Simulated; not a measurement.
# Ga4Se4, r2SCAN with spin-orbit coupling: a self-consistent calculation at fixed positions

Program: an electronic-structure code (development build), plane waves with its own PAW datasets. The cell is a known structure type with other elements put in, at an estimated volume. It was generated, and needn't be a real material.

## Input

Lengths are in Å, energies in eV and positions fractional. Keys for the starting density, mixing and convergence are left out.

```yaml
crystal:
  lattice:
    - [1.887426, 3.269117, 0.0]
    - [-1.887426, 3.269117, 0.0]
    - [0.0, 0.0, 16.320839]
  atoms:
    - { symbol: Ga, position: [0.33333, 0.33334, 0.17] }
    - { symbol: Ga, position: [0.66666, 0.66667, 0.67] }
    - { symbol: Ga, position: [0.33333, 0.33334, 0.33] }
    - { symbol: Ga, position: [0.66667, 0.66667, 0.83] }
    - { symbol: Se, position: [0.33333, 0.33334, 0.6] }
    - { symbol: Se, position: [0.66666, 0.66667, 0.1] }
    - { symbol: Se, position: [0.33333, 0.33334, 0.9] }
    - { symbol: Se, position: [0.66667, 0.66667, 0.4] }
kpoints:
  mp_grid: { grid: [6, 6, 2], shift: [0.0, 0.0, 0.5] }
magnetization:
  noncollinear: true
  spin_orbit: true
scf:
  occupations: { method: fermi_dirac }
hamiltonian:
  pseudopotentials: { kind: paw_fr }
  xc: r2scan
basis:
  ecutwfc: 500
```

## Result

- Free energy: -37055.8826 eV per cell, -4631.9853 eV per atom (its zero depends on the PAW datasets)
- Energy extrapolated to zero smearing: -37055.8825 eV per cell
- Valence electrons: 116
- k-points at the start of the run: 7
- Spin: spinor wavefunctions, with every site's spin moment under 0.01 μB

Electrons near each atom are the smooth valence density's integral over a sphere (radii in Å: Ga 1.40, Se 1.40). The spheres may overlap, only waves up to 11 Å⁻¹ are summed, and the values aren't ionic charges.

| Atom | Electrons |
|---|---|
| Ga 1 | 12.03 |
| Ga 2 | 12.03 |
| Ga 3 | 12.03 |
| Ga 4 | 12.03 |
| Se 5 | 15.07 |
| Se 6 | 15.07 |
| Se 7 | 15.07 |
| Se 8 | 15.07 |

Long-wave Fourier components of the smooth valence density, as its integral over the cell times exp(-iG·r), in electrons:

| h k l | d, Å | Re | Im |
|---|---|---|---|
| 0 0 2 | 8.160 | -7.47 | 0.00 |
| 0 0 4 | 4.080 | -58.7 | 0.00 |
| 1 1 0 | 3.269 | -42.1 | 0.00 |
| 0 1 0 | 3.269 | -42.1 | 0.00 |
| 1 0 0 | 3.269 | -42.1 | 0.00 |
| 1 1 1 | 3.205 | 5.31 | 0.00 |
| 1 1 -1 | 3.205 | -5.31 | 0.00 |
| 0 1 1 | 3.205 | -5.31 | 0.00 |
| 0 1 -1 | 3.205 | 5.31 | 0.00 |
| 1 0 1 | 3.205 | -5.31 | 0.00 |
| 1 0 -1 | 3.205 | 5.31 | 0.00 |
| 0 1 2 | 3.035 | 3.13 | 0.00 |
| 0 1 -2 | 3.035 | 3.13 | 0.00 |
| 1 1 2 | 3.035 | 3.13 | 0.00 |

This state isn't known to be the ground state.
